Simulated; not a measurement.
# HoGa3, a composed functional: a self-consistent calculation at fixed positions

Program: an electronic-structure code (development build), plane waves with its own PAW datasets. The cell is a known structure type with other elements put in, then strained and with its atoms displaced. It was generated, and needn't be a real material.

## Input

Lengths are in Å, energies in eV and positions fractional. Keys for the starting density, mixing and convergence are left out.

```yaml
crystal:
  lattice:
    - [4.112267, 0.023254, 0.010858]
    - [0.023254, 4.148224, -0.017668]
    - [0.010858, -0.017668, 4.185672]
  atoms:
    - { symbol: Ho, position: [0.989, 0.004576, 0.991279] }
    - { symbol: Ga, position: [0.97718, 0.494872, 0.48597] }
    - { symbol: Ga, position: [0.484732, 0.031091, 0.51496] }
    - { symbol: Ga, position: [0.51549, 0.508726, 0.001911] }
kpoints:
  mp_grid: { grid: [5, 4, 4], shift: [0.0, 0.0, 0.5] }
magnetization:
  spin_polarized: false
scf:
  occupations: { method: fermi_dirac }
  lower_state_search: "off"
hamiltonian:
  pseudopotentials: { kind: paw }
  xc: { exchange: b88, correlation: lda }
basis:
  ecutwfc: 420
```

## Result

- Free energy: -22908.8842 eV per cell, -5727.2210 eV per atom (its zero depends on the PAW datasets)
- Energy extrapolated to zero smearing: -22908.5877 eV per cell
- Valence electrons: 60
- k-points at the start of the run: 40
- Spin: not polarised

Electrons near each atom are the smooth valence density's integral over a sphere (radii in Å: Ho 1.40, Ga 1.40). The spheres may overlap, only waves up to 11 Å⁻¹ are summed, and the values aren't ionic charges.

| Atom | Electrons |
|---|---|
| Ho 1 | 19.23 |
| Ga 2 | 12.11 |
| Ga 3 | 12.12 |
| Ga 4 | 12.13 |

Long-wave Fourier components of the smooth valence density, as its integral over the cell times exp(-iG·r), in electrons:

| h k l | d, Å | Re | Im |
|---|---|---|---|
| 0 0 1 | 4.186 | 5.90 | 0.84 |
| 0 1 0 | 4.148 | 5.63 | -2.28 |
| 1 0 0 | 4.112 | 5.72 | 2.65 |
| 0 1 -1 | 2.959 | 4.38 | -0.34 |
| 1 0 1 | 2.941 | 4.54 | 0.60 |
| 1 1 0 | 2.937 | 4.42 | -1.52 |
| 0 1 1 | 2.934 | 4.67 | 4.62 |
| 1 0 -1 | 2.925 | 4.20 | 2.18 |
| 1 -1 0 | 2.904 | 4.66 | -2.65 |
| 1 1 -1 | 2.407 | 35.1 | -0.62 |
| 1 1 1 | 2.402 | 34.6 | 0.32 |
| 1 -1 1 | 2.397 | 34.7 | 4.41 |
| 1 -1 -1 | 2.375 | 34.3 | 3.39 |
| 0 0 2 | 2.093 | 31.1 | 0.83 |

This state isn't known to be the ground state.
